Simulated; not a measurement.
# Sb4Se4I4, PBE: a self-consistent calculation at fixed positions

Program: an electronic-structure code (development build), plane waves with its own PAW datasets. The cell is strained, with displaced atoms. It was generated, and needn't be a real material.

## Input

Lengths are in Å, energies in eV and positions fractional. Keys for the starting density, mixing and convergence are left out.

```yaml
crystal:
  lattice:
    - [8.978499, 0.032838, 0.044283]
    - [0.015581, 4.234168, 0.015432]
    - [0.053009, 0.038934, 10.80301]
  atoms:
    - { symbol: Sb, position: [0.118723, 0.29561, 0.138512] }
    - { symbol: Sb, position: [0.363473, 0.774289, 0.609385] }
    - { symbol: Sb, position: [0.628251, 0.253128, 0.361804] }
    - { symbol: Sb, position: [0.871289, 0.78119, 0.858778] }
    - { symbol: Se, position: [0.830047, 0.247191, 0.064976] }
    - { symbol: Se, position: [0.640181, 0.734831, 0.530481] }
    - { symbol: Se, position: [0.333416, 0.176518, 0.427152] }
    - { symbol: Se, position: [0.160745, 0.744131, 0.945492] }
    - { symbol: I, position: [0.50809, 0.282806, 0.844323] }
    - { symbol: I, position: [0.984627, 0.734752, 0.309847] }
    - { symbol: I, position: [0.018451, 0.255327, 0.67028] }
    - { symbol: I, position: [0.469819, 0.754061, 0.161852] }
kpoints:
  mp_grid: { grid: [2, 4, 2], shift: [0.0, 0.0, 0.0] }
magnetization:
  spin_polarized: false
scf:
  occupations: { method: fermi_dirac }
  lower_state_search: "off"
hamiltonian:
  pseudopotentials: { kind: paw }
  xc: pbe
basis:
  ecutwfc: 420
```

## Result

- Free energy: -77868.3759 eV per cell, -6489.0313 eV per atom (its zero depends on the PAW datasets)
- Energy extrapolated to zero smearing: -77868.3713 eV per cell
- Valence electrons: 192
- k-points at the start of the run: 12
- Spin: not polarised

Electrons near each atom are the smooth valence density's integral over a sphere (radii in Å: Sb 1.40, Se 1.40, I 1.40). The spheres may overlap, only waves up to 11 Å⁻¹ are summed, and the values aren't ionic charges.

| Atom | Electrons |
|---|---|
| Sb 1 | 12.84 |
| Sb 2 | 12.86 |
| Sb 3 | 12.81 |
| Sb 4 | 12.74 |
| Se 5 | 14.81 |
| Se 6 | 14.95 |
| Se 7 | 14.91 |
| Se 8 | 14.83 |
| I 9 | 15.00 |
| I 10 | 15.08 |
| I 11 | 15.03 |
| I 12 | 15.01 |

Long-wave Fourier components of the smooth valence density, as its integral over the cell times exp(-iG·r), in electrons:

| h k l | d, Å | Re | Im |
|---|---|---|---|
| 0 0 1 | 10.802 | 1.64 | -7.66 |
| 1 0 0 | 8.978 | -0.70 | -3.37 |
| 1 0 1 | 6.938 | 25.7 | 3.13 |
| 1 0 -1 | 6.872 | 24.3 | -0.25 |
| 0 0 2 | 5.401 | 7.99 | 2.69 |
| 1 0 2 | 4.648 | -19.8 | -7.05 |
| 1 0 -2 | 4.608 | -2.40 | 5.25 |
| 2 0 0 | 4.489 | 27.5 | 0.67 |
| 0 1 0 | 4.234 | 0.79 | 1.60 |
| 2 0 1 | 4.160 | -5.41 | 3.44 |
| 2 0 -1 | 4.131 | 7.44 | 1.00 |
| 0 1 1 | 3.952 | -10.7 | -1.56 |
| 0 1 -1 | 3.932 | -2.05 | -2.41 |
| 1 1 0 | 3.840 | 0.45 | -4.84 |

This state isn't known to be the ground state.
